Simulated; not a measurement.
# Si2Co2Dy, r2SCAN +U: a self-consistent calculation at fixed positions

Program: an electronic-structure code (development build), plane waves with its own PAW datasets. The cell matches entry 1521867 of the Crystallography Open Database, at 1.046 times its volume per atom.

## Input

Lengths are in Å, energies in eV and positions fractional. Keys for the starting density, mixing and convergence are left out.

```yaml
crystal:
  lattice:
    - [-1.97212789, 1.97212789, 4.94834045]
    - [1.97212789, -1.97212789, 4.94834045]
    - [1.97212789, 1.97212789, -4.94834045]
  atoms:
    - { symbol: Si, position: [0.38, 0.38, 0.0] }
    - { symbol: Si, position: [0.62, 0.62, 0.0] }
    - { symbol: Co, position: [0.75, 0.25, 0.5], spin: 3.0 }
    - { symbol: Co, position: [0.25, 0.75, 0.5], spin: -3.0 }
    - { symbol: Dy, position: [0.0, 0.0, 0.0], spin: 5.0 }
kpoints:
  mp_grid: { grid: [5, 5, 6], shift: [0.0, 0.0, 0.0] }
magnetization:
  spin_polarized: true
scf:
  occupations: { method: fermi_dirac }
hamiltonian:
  pseudopotentials: { kind: paw }
  xc: r2scan
  hubbard:
    projectors: all-electron-ortho-atomic
    sites:
      - { species: Co, l: d, u_eff: 4.5 }
      - { species: Dy, l: f, u_eff: 5.31 }
basis:
  ecutwfc: 500
```

## Result

- Free energy: -22158.5068 eV per cell, -4431.7014 eV per atom (its zero depends on the PAW datasets)
- Energy extrapolated to zero smearing: -22158.4891 eV per cell
- Valence electrons: 62
- k-points at the start of the run: 48
- Spin: collinear
- Total spin moment of the cell: about 5.0 μB

Electrons near each atom are the smooth valence density's integral over a sphere (radii in Å: Si 1.40, Co 1.39, Dy 1.40). The spheres may overlap, only waves up to 11 Å⁻¹ are summed, and the values aren't ionic charges. The spin moments are the program's own, from other spheres that don't overlap.

| Atom | Electrons | Spin moment, μB |
|---|---|---|
| Si 1 | 3.77 | -0.02 |
| Si 2 | 3.77 | -0.02 |
| Co 3 | 16.82 | 1.79 |
| Co 4 | 16.82 | -1.82 |
| Dy 5 | 17.78 | 5.07 |

Long-wave Fourier components of the smooth valence density, as its integral over the cell times exp(-iG·r), in electrons:

| h k l | d, Å | Re | Im |
|---|---|---|---|
| 1 1 -1 | 4.948 | -13.5 | 0.00 |
| 0 1 0 | 3.664 | 11.7 | 0.00 |
| 0 1 -1 | 3.664 | 11.7 | 0.00 |
| 1 0 0 | 3.664 | 11.7 | 0.00 |
| 1 0 -1 | 3.664 | 11.7 | 0.00 |
| 1 -1 0 | 2.789 | -10.7 | 0.00 |
| 0 0 1 | 2.789 | -10.8 | 0.00 |
| 1 2 -1 | 2.530 | 11.6 | 0.00 |
| 1 2 -2 | 2.530 | 11.6 | 0.00 |
| 2 1 -2 | 2.530 | 11.6 | 0.00 |
| 2 1 -1 | 2.530 | 11.6 | 0.00 |
| 2 2 -2 | 2.474 | 32.0 | 0.00 |
| 0 2 -1 | 2.430 | 32.7 | 0.00 |
| 2 0 -1 | 2.430 | 32.7 | 0.00 |

This state isn't known to be the ground state. An open f shell has many self-consistent states, and a run often ends in a higher one.
